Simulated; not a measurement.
# Mn2S4K4, r2SCAN +U: a self-consistent calculation at fixed positions

Program: an electronic-structure code (development build), plane waves with its own PAW datasets. The cell is strained, with displaced atoms. It was generated, and needn't be a real material.

## Input

Lengths are in Å, energies in eV and positions fractional. Keys for the starting density, mixing and convergence are left out.

```yaml
crystal:
  lattice:
    - [-0.060104, -0.014428, 6.025815]
    - [6.83671, -0.013405, -0.067428]
    - [3.43619, 6.251164, -3.061374]
  atoms:
    - { symbol: Mn, position: [0.254376, 0.979466, 0.01335], spin: 4.5 }
    - { symbol: Mn, position: [0.754827, 0.025712, 0.005902], spin: -4.5 }
    - { symbol: S, position: [0.893774, 0.292698, 0.787147] }
    - { symbol: S, position: [0.102258, 0.6922, 0.212558] }
    - { symbol: S, position: [0.602489, 0.08091, 0.214969] }
    - { symbol: S, position: [0.378084, 0.93479, 0.7812] }
    - { symbol: K, position: [0.140369, 0.19547, 0.286821] }
    - { symbol: K, position: [0.834914, 0.809156, 0.702678] }
    - { symbol: K, position: [0.354356, 0.49386, 0.718203] }
    - { symbol: K, position: [0.671873, 0.497204, 0.309753] }
kpoints:
  mp_grid: { grid: [4, 3, 3], shift: [0.0, 0.5, 0.0] }
magnetization:
  spin_polarized: true
scf:
  occupations: { method: fermi_dirac }
  lower_state_search: "off"
hamiltonian:
  pseudopotentials: { kind: paw }
  xc: r2scan
  hubbard:
    projectors: all-electron-ortho-atomic
    sites: [{ species: Mn, l: d, u_eff: 3.53 }]
basis:
  ecutwfc: 500
```

## Result

- Free energy: -17612.6545 eV per cell, -1761.2654 eV per atom (its zero depends on the PAW datasets)
- Energy extrapolated to zero smearing: -17612.6545 eV per cell
- Valence electrons: 90
- k-points at the start of the run: 19
- Spin: collinear
- Total spin moment of the cell: about 0.0 μB

Electrons near each atom are the smooth valence density's integral over a sphere (radii in Å: Mn 1.40, S 1.32, K 1.40). The spheres may overlap, only waves up to 11 Å⁻¹ are summed, and the values aren't ionic charges. The spin moments are the program's own, from other spheres that don't overlap.

| Atom | Electrons | Spin moment, μB |
|---|---|---|
| Mn 1 | 14.28 | 4.19 |
| Mn 2 | 14.24 | -4.17 |
| S 3 | 5.47 | 0.00 |
| S 4 | 5.43 | 0.00 |
| S 5 | 5.49 | 0.00 |
| S 6 | 5.43 | 0.00 |
| K 7 | 7.87 | 0.00 |
| K 8 | 7.85 | 0.00 |
| K 9 | 7.85 | 0.00 |
| K 10 | 7.86 | 0.00 |

Long-wave Fourier components of the smooth valence density, as its integral over the cell times exp(-iG·r), in electrons:

| h k l | d, Å | Re | Im |
|---|---|---|---|
| 0 0 1 | 6.251 | 23.2 | -1.33 |
| 0 1 0 | 6.008 | 22.7 | -1.52 |
| 0 1 1 | 5.987 | 22.1 | -2.01 |
| 1 0 -1 | 5.438 | 0.34 | 0.10 |
| 1 0 0 | 5.417 | 0.82 | 0.90 |
| 1 -1 -1 | 4.565 | -1.71 | -1.21 |
| 1 1 0 | 4.476 | 2.61 | -0.89 |
| 1 -1 -2 | 3.688 | -8.40 | -0.92 |
| 1 -1 0 | 3.685 | 1.53 | -0.19 |
| 1 1 -1 | 3.650 | 9.54 | 0.28 |
| 1 1 1 | 3.628 | -2.95 | 1.13 |
| 0 1 -1 | 3.564 | 31.9 | 0.31 |
| 0 1 2 | 3.552 | 31.5 | -3.98 |
| 1 0 -2 | 3.435 | 1.08 | 0.98 |

This state isn't known to be the ground state.
